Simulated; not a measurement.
# Ru2Co5Ni, PBE: a self-consistent calculation at fixed positions

Program: an electronic-structure code (development build), plane waves with its own PAW datasets. The cell is a crystal's, with a point defect. It was generated, and needn't be a real material.

## Input

Lengths are in Å, energies in eV and positions fractional. Keys for the starting density, mixing and convergence are left out.

```yaml
crystal:
  lattice:
    - [-0.004391, 3.474149, -0.027765]
    - [3.548627, -0.004391, 0.007011]
    - [1.757655, 1.79216, -7.435656]
  atoms:
    - { symbol: Ru, position: [0.127619, 0.100935, 0.756701] }
    - { symbol: Ru, position: [0.875212, 0.864417, 0.223278] }
    - { symbol: Co, position: [0.525045, 0.016907, 0.989165] }
    - { symbol: Co, position: [0.01184, 0.520548, 0.986552] }
    - { symbol: Co, position: [0.781795, 0.19178, 0.524322] }
    - { symbol: Ni, position: [0.205751, 0.769318, 0.508824] }
    - { symbol: Co, position: [0.60611, 0.612266, 0.756279] }
    - { symbol: Co, position: [0.390472, 0.336149, 0.256937] }
kpoints:
  mp_grid: { grid: [5, 5, 3], shift: [0.0, 0.0, 0.5] }
magnetization:
  spin_polarized: false
scf:
  occupations: { method: fermi_dirac }
  lower_state_search: "off"
hamiltonian:
  pseudopotentials: { kind: paw }
  xc: pbe
basis:
  ecutwfc: 420
```

## Result

- Free energy: -43225.2622 eV per cell, -5403.1578 eV per atom (its zero depends on the PAW datasets)
- Energy extrapolated to zero smearing: -43224.9885 eV per cell
- Valence electrons: 135
- k-points at the start of the run: 38
- Spin: not polarised

Electrons near each atom are the smooth valence density's integral over a sphere (radii in Å: Ru 1.40, Co 1.39, Ni 1.38). The spheres may overlap, only waves up to 11 Å⁻¹ are summed, and the values aren't ionic charges.

| Atom | Electrons |
|---|---|
| Ru 1 | 15.67 |
| Ru 2 | 15.38 |
| Co 3 | 17.29 |
| Co 4 | 17.29 |
| Co 5 | 17.19 |
| Ni 6 | 18.12 |
| Co 7 | 17.33 |
| Co 8 | 17.00 |

Long-wave Fourier components of the smooth valence density, as its integral over the cell times exp(-iG·r), in electrons:

| h k l | d, Å | Re | Im |
|---|---|---|---|
| 0 0 1 | 7.425 | 2.10 | 6.04 |
| 0 0 2 | 3.712 | 5.72 | -2.10 |
| 0 1 0 | 3.454 | 5.26 | 1.03 |
| 0 1 1 | 3.448 | -9.78 | -0.70 |
| 1 0 1 | 3.394 | -7.77 | 4.22 |
| 1 0 0 | 3.371 | 0.84 | 0.03 |
| 0 1 -1 | 2.889 | 0.52 | 1.20 |
| 0 1 2 | 2.879 | 9.36 | -0.69 |
| 1 0 2 | 2.865 | 17.5 | -3.48 |
| 1 0 -1 | 2.823 | -0.94 | 2.70 |
| 1 -1 0 | 2.485 | -5.80 | -3.95 |
| 1 1 1 | 2.479 | -7.87 | 7.67 |
| 0 0 3 | 2.475 | -4.89 | 11.2 |
| 1 -1 1 | 2.367 | -4.14 | -4.20 |

This state isn't known to be the ground state.
